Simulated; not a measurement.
# Sb4O8H4, PBE: a self-consistent calculation at fixed positions

Program: an electronic-structure code (development build), plane waves with its own PAW datasets. The cell is a crystal's, with a point defect. It was generated, and needn't be a real material.

## Input

Lengths are in Å, energies in eV and positions fractional. Keys for the starting density, mixing and convergence are left out.

```yaml
crystal:
  lattice:
    - [10.903363, 0.552265, 0.084707]
    - [0.16771, 3.191772, -0.032994]
    - [0.039081, -0.050127, 4.634249]
  atoms:
    - { symbol: Sb, position: [0.363846, 0.237948, 0.548603] }
    - { symbol: Sb, position: [0.138874, 0.726089, 0.047209] }
    - { symbol: Sb, position: [0.864637, 0.225173, 0.965056] }
    - { symbol: Sb, position: [0.658376, 0.723928, 0.456555] }
    - { symbol: O, position: [0.192176, 0.281798, 0.303459] }
    - { symbol: O, position: [0.316442, 0.756356, 0.795307] }
    - { symbol: O, position: [0.699217, 0.245759, 0.209325] }
    - { symbol: O, position: [0.803014, 0.75528, 0.704357] }
    - { symbol: O, position: [0.440033, 0.7328, 0.321128] }
    - { symbol: O, position: [0.061133, 0.233748, 0.807192] }
    - { symbol: H, position: [0.942389, 0.745994, 0.197823] }
    - { symbol: O, position: [0.558746, 0.244109, 0.70408] }
    - { symbol: O, position: [0.429824, 0.742557, 0.106257] }
    - { symbol: H, position: [0.073866, 0.222837, 0.589834] }
    - { symbol: H, position: [0.925139, 0.737475, 0.419428] }
    - { symbol: H, position: [0.573665, 0.248226, 0.91985] }
kpoints:
  mp_grid: { grid: [2, 6, 4], shift: [0.5, 0.0, 0.5] }
magnetization:
  spin_polarized: false
scf:
  occupations: { method: fermi_dirac }
  lower_state_search: "off"
hamiltonian:
  pseudopotentials: { kind: paw }
  xc: pbe
basis:
  ecutwfc: 420
```

## Result

- Free energy: -30516.8440 eV per cell, -1907.3027 eV per atom (its zero depends on the PAW datasets)
- Energy extrapolated to zero smearing: -30516.7784 eV per cell
- Valence electrons: 112
- k-points at the start of the run: 24
- Spin: not polarised

Electrons near each atom are the smooth valence density's integral over a sphere (radii in Å: Sb 1.40, O 0.95, H 0.66). The spheres may overlap, only waves up to 11 Å⁻¹ are summed, and the values aren't ionic charges.

| Atom | Electrons |
|---|---|
| Sb 1 | 13.64 |
| Sb 2 | 13.47 |
| Sb 3 | 13.30 |
| Sb 4 | 13.68 |
| O 5 | 5.78 |
| O 6 | 5.77 |
| O 7 | 5.84 |
| O 8 | 5.77 |
| O 9 | 7.13 |
| O 10 | 5.93 |
| H 11 | 0.68 |
| O 12 | 5.88 |
| O 13 | 7.03 |
| H 14 | 0.93 |
| H 15 | 0.63 |
| H 16 | 0.93 |

Long-wave Fourier components of the smooth valence density, as its integral over the cell times exp(-iG·r), in electrons:

| h k l | d, Å | Re | Im |
|---|---|---|---|
| 1 0 0 | 10.858 | -7.73 | -2.70 |
| 2 0 0 | 5.429 | -9.33 | 1.97 |
| 0 0 1 | 4.633 | 1.59 | 1.23 |
| 1 0 1 | 4.289 | 23.0 | 1.54 |
| 1 0 -1 | 4.234 | 26.2 | -6.72 |
| 3 0 0 | 3.619 | -1.38 | -12.5 |
| 2 0 1 | 3.556 | -6.28 | 3.85 |
| 2 0 -1 | 3.494 | 13.4 | -1.71 |
| 0 1 0 | 3.179 | -1.21 | 0.20 |
| 1 1 0 | 3.139 | 3.08 | -5.04 |
| 1 -1 0 | 2.969 | -1.12 | 7.51 |
| 3 0 1 | 2.877 | -28.6 | 2.58 |
| 2 1 0 | 2.876 | 8.44 | 1.67 |
| 3 0 -1 | 2.828 | -18.1 | -3.02 |

This state isn't known to be the ground state.
